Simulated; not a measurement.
# Ti2Ge2Li2, PBE with spin-orbit coupling: a self-consistent calculation at fixed positions

Program: an electronic-structure code (development build), plane waves with its own PAW datasets. The cell is a known structure type with other elements put in, then strained and with its atoms displaced. It was generated, and needn't be a real material.

## Input

Lengths are in Å, energies in eV and positions fractional. Keys for the starting density, mixing and convergence are left out.

```yaml
crystal:
  lattice:
    - [3.6126, -0.025211, 0.020684]
    - [-0.025211, 3.628639, -0.018954]
    - [0.03893, -0.035673, 6.900029]
  atoms:
    - { symbol: Ti, position: [0.731901, 0.259824, 0.990575] }
    - { symbol: Ti, position: [0.239344, 0.752437, 0.012532] }
    - { symbol: Ge, position: [0.260016, 0.250529, 0.245518] }
    - { symbol: Ge, position: [0.755824, 0.756643, 0.771975] }
    - { symbol: Li, position: [0.239116, 0.247881, 0.655556] }
    - { symbol: Li, position: [0.739769, 0.738352, 0.343237] }
kpoints:
  mp_grid: { grid: [5, 5, 3], shift: [0.0, 0.0, 0.0] }
magnetization:
  noncollinear: true
  spin_orbit: true
scf:
  occupations: { method: fermi_dirac }
hamiltonian:
  pseudopotentials: { kind: paw_fr }
  xc: pbe
basis:
  ecutwfc: 420
```

## Result

- Free energy: -13998.6227 eV per cell, -2333.1038 eV per atom (its zero depends on the PAW datasets)
- Energy extrapolated to zero smearing: -13998.5319 eV per cell
- Valence electrons: 58
- k-points at the start of the run: 38
- Spin: spinor wavefunctions, with every site's spin moment under 0.01 μB

Electrons near each atom are the smooth valence density's integral over a sphere (radii in Å: Ti 1.40, Ge 1.40, Li 1.40). The spheres may overlap, only waves up to 11 Å⁻¹ are summed, and the values aren't ionic charges.

| Atom | Electrons |
|---|---|
| Ti 1 | 11.62 |
| Ti 2 | 11.60 |
| Ge 3 | 13.33 |
| Ge 4 | 13.43 |
| Li 5 | 2.86 |
| Li 6 | 2.91 |

Long-wave Fourier components of the smooth valence density, as its integral over the cell times exp(-iG·r), in electrons:

| h k l | d, Å | Re | Im |
|---|---|---|---|
| 0 0 1 | 6.899 | 20.7 | -0.34 |
| 0 1 0 | 3.628 | -0.10 | -0.01 |
| 1 0 0 | 3.612 | -0.68 | -0.02 |
| 0 0 2 | 3.450 | -5.99 | 1.97 |
| 0 1 -1 | 3.225 | 15.5 | 0.58 |
| 1 0 1 | 3.215 | -18.2 | 2.26 |
| 0 1 1 | 3.198 | -15.9 | 1.69 |
| 1 0 -1 | 3.185 | 17.4 | -0.04 |
| 1 -1 0 | 2.578 | 8.36 | -2.06 |
| 1 1 0 | 2.542 | -8.19 | 1.55 |
| 0 1 -2 | 2.513 | 3.75 | 0.37 |
| 1 0 2 | 2.509 | -7.75 | 0.08 |
| 0 1 2 | 2.487 | -4.85 | 0.17 |
| 1 0 -2 | 2.481 | 7.60 | 0.48 |

This state isn't known to be the ground state.
